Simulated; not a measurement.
# C8H4N2, PBE: a self-consistent calculation at fixed positions

Program: an electronic-structure code (development build), plane waves with its own PAW datasets. The cell is strained, with displaced atoms. It was generated, and needn't be a real material.

## Input

Lengths are in Å, energies in eV and positions fractional. Keys for the starting density, mixing and convergence are left out.

```yaml
crystal:
  lattice:
    - [3.776191, 0.043573, 0.094386]
    - [-0.801944, 6.471348, -0.096852]
    - [-0.22385, -3.192971, 6.487591]
  atoms:
    - { symbol: C, position: [0.383804, 0.404764, 0.297497] }
    - { symbol: C, position: [0.617012, 0.592921, 0.699914] }
    - { symbol: C, position: [0.249916, 0.299805, 0.090356] }
    - { symbol: C, position: [0.753559, 0.706098, 0.923362] }
    - { symbol: C, position: [0.354756, 0.636997, 0.412515] }
    - { symbol: C, position: [0.638425, 0.363766, 0.586732] }
    - { symbol: H, position: [0.248623, 0.73624, 0.348363] }
    - { symbol: H, position: [0.756398, 0.270342, 0.665122] }
    - { symbol: C, position: [0.471551, 0.731994, 0.61347] }
    - { symbol: C, position: [0.503112, 0.264325, 0.376048] }
    - { symbol: H, position: [0.488829, 0.901447, 0.710079] }
    - { symbol: H, position: [0.525841, 0.0954, 0.285934] }
    - { symbol: "N", position: [0.123641, 0.213065, 0.913141] }
    - { symbol: "N", position: [0.861981, 0.780225, 0.085845] }
kpoints:
  mp_grid: { grid: [5, 3, 3], shift: [0.0, 0.0, 0.5] }
magnetization:
  spin_polarized: false
scf:
  occupations: { method: fermi_dirac }
  lower_state_search: "off"
hamiltonian:
  pseudopotentials: { kind: paw }
  xc: pbe
basis:
  ecutwfc: 420
```

## Result

- Free energy: -2835.7735 eV per cell, -202.5553 eV per atom (its zero depends on the PAW datasets)
- Energy extrapolated to zero smearing: -2835.7735 eV per cell
- Valence electrons: 46
- k-points at the start of the run: 23
- Spin: not polarised

Electrons near each atom are the smooth valence density's integral over a sphere (radii in Å: C 1.06, H 0.66, N 1.02). The spheres may overlap, only waves up to 11 Å⁻¹ are summed, and the values aren't ionic charges.

| Atom | Electrons |
|---|---|
| C 1 | 4.93 |
| C 2 | 4.68 |
| C 3 | 4.80 |
| C 4 | 5.06 |
| C 5 | 4.84 |
| C 6 | 4.67 |
| H 7 | 0.90 |
| H 8 | 0.82 |
| C 9 | 4.77 |
| C 10 | 4.74 |
| H 11 | 0.99 |
| H 12 | 0.97 |
| N 13 | 5.13 |
| N 14 | 5.41 |

Long-wave Fourier components of the smooth valence density, as its integral over the cell times exp(-iG·r), in electrons:

| h k l | d, Å | Re | Im |
|---|---|---|---|
| 0 0 1 | 6.453 | -0.81 | -0.41 |
| 0 1 -1 | 5.802 | 9.43 | -0.18 |
| 0 1 0 | 5.781 | -9.62 | 0.07 |
| 1 0 0 | 3.744 | -9.16 | -0.20 |
| 0 1 -2 | 3.591 | -3.99 | 0.57 |
| 0 1 1 | 3.577 | 2.10 | 0.09 |
| 1 -1 0 | 3.351 | 12.6 | 0.16 |
| 1 0 -1 | 3.344 | 17.9 | 0.41 |
| 1 -1 1 | 3.248 | 7.64 | -0.41 |
| 0 2 -1 | 3.240 | -8.55 | -0.41 |
| 0 0 2 | 3.226 | 2.62 | -0.23 |
| 1 0 1 | 3.142 | 6.44 | 0.96 |
| 1 1 -1 | 3.053 | -24.8 | -0.67 |
| 1 1 0 | 2.969 | -1.05 | 0.08 |

This state isn't known to be the ground state.
